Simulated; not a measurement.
# Lu2Al2F8O4, a composed functional: a self-consistent calculation at fixed positions

Program: an electronic-structure code (development build), plane waves with its own PAW datasets. The cell is a known structure type with other elements put in, at an estimated volume, with no exact symmetry. It was generated, and needn't be a real material.

## Input

Lengths are in Å, energies in eV and positions fractional. Keys for the starting density, mixing and convergence are left out.

```yaml
crystal:
  lattice:
    - [5.15808487, 0.05280166, 0.02901394]
    - [-2.37177013, 6.46033066, 0.05293874]
    - [-0.59524124, -1.60763472, 6.83244659]
  atoms:
    - { symbol: Lu, position: [0.348952, 0.389997, 0.230285] }
    - { symbol: Lu, position: [0.631827, 0.614548, 0.766904] }
    - { symbol: Al, position: [0.990718, 0.828197, 0.336367] }
    - { symbol: Al, position: [0.002743, 0.165574, 0.668416] }
    - { symbol: F, position: [0.240587, 0.683181, 0.295328] }
    - { symbol: F, position: [0.786776, 0.316438, 0.708739] }
    - { symbol: F, position: [0.209437, 0.022981, 0.210648] }
    - { symbol: F, position: [0.802795, 0.980637, 0.788294] }
    - { symbol: F, position: [0.728536, 0.67612, 0.114984] }
    - { symbol: F, position: [0.274644, 0.340829, 0.884402] }
    - { symbol: F, position: [0.237033, 0.379626, 0.546618] }
    - { symbol: F, position: [0.745597, 0.630338, 0.45322] }
    - { symbol: O, position: [0.799883, 0.253402, 0.154446] }
    - { symbol: O, position: [0.213134, 0.750758, 0.841815] }
    - { symbol: O, position: [0.215189, 0.993144, 0.586228] }
    - { symbol: O, position: [0.787191, 0.011985, 0.415094] }
kpoints:
  mp_grid: { grid: [4, 3, 3], shift: [0.5, 0.5, 0.5] }
magnetization:
  spin_polarized: false
scf:
  occupations: { method: fermi_dirac }
  lower_state_search: "off"
hamiltonian:
  pseudopotentials: { kind: paw }
  xc: { exchange: { rpw86: 0.35, slater: 0.65 }, correlation: pbe }
basis:
  ecutwfc: 420
```

## Result

- Free energy: -38722.7003 eV per cell, -2420.1688 eV per atom (its zero depends on the PAW datasets)
- Energy extrapolated to zero smearing: -38722.4793 eV per cell
- Valence electrons: 136
- k-points at the start of the run: 18
- Spin: not polarised

Electrons near each atom are the smooth valence density's integral over a sphere (radii in Å: Lu 1.40, Al 1.40, F 0.96, O 0.95). The spheres may overlap, only waves up to 11 Å⁻¹ are summed, and the values aren't ionic charges.

| Atom | Electrons |
|---|---|
| Lu 1 | 22.57 |
| Lu 2 | 22.53 |
| Al 3 | 3.64 |
| Al 4 | 4.15 |
| F 5 | 6.70 |
| F 6 | 6.71 |
| F 7 | 6.69 |
| F 8 | 6.72 |
| F 9 | 6.70 |
| F 10 | 6.70 |
| F 11 | 6.70 |
| F 12 | 6.72 |
| O 13 | 5.21 |
| O 14 | 5.21 |
| O 15 | 5.45 |
| O 16 | 5.44 |

Long-wave Fourier components of the smooth valence density, as its integral over the cell times exp(-iG·r), in electrons:

| h k l | d, Å | Re | Im |
|---|---|---|---|
| 0 0 1 | 6.852 | -3.48 | 0.26 |
| 0 1 0 | 6.328 | -28.6 | 0.79 |
| 0 1 -1 | 5.255 | 9.19 | -0.47 |
| 1 0 0 | 4.804 | -14.0 | -1.95 |
| 1 -1 0 | 4.721 | 46.7 | 5.56 |
| 1 0 -1 | 4.249 | 23.1 | 0.30 |
| 0 1 1 | 4.213 | -18.7 | -0.24 |
| 1 -1 1 | 3.912 | 1.77 | -0.07 |
| 1 -1 -1 | 3.863 | 1.93 | -0.29 |
| 1 0 1 | 3.679 | -32.7 | -0.83 |
| 0 0 2 | 3.426 | -44.5 | -0.57 |
| 0 1 -2 | 3.333 | 32.7 | -0.21 |
| 1 1 0 | 3.302 | 5.38 | -1.08 |
| 1 1 -1 | 3.266 | -25.4 | -1.38 |

This state isn't known to be the ground state.
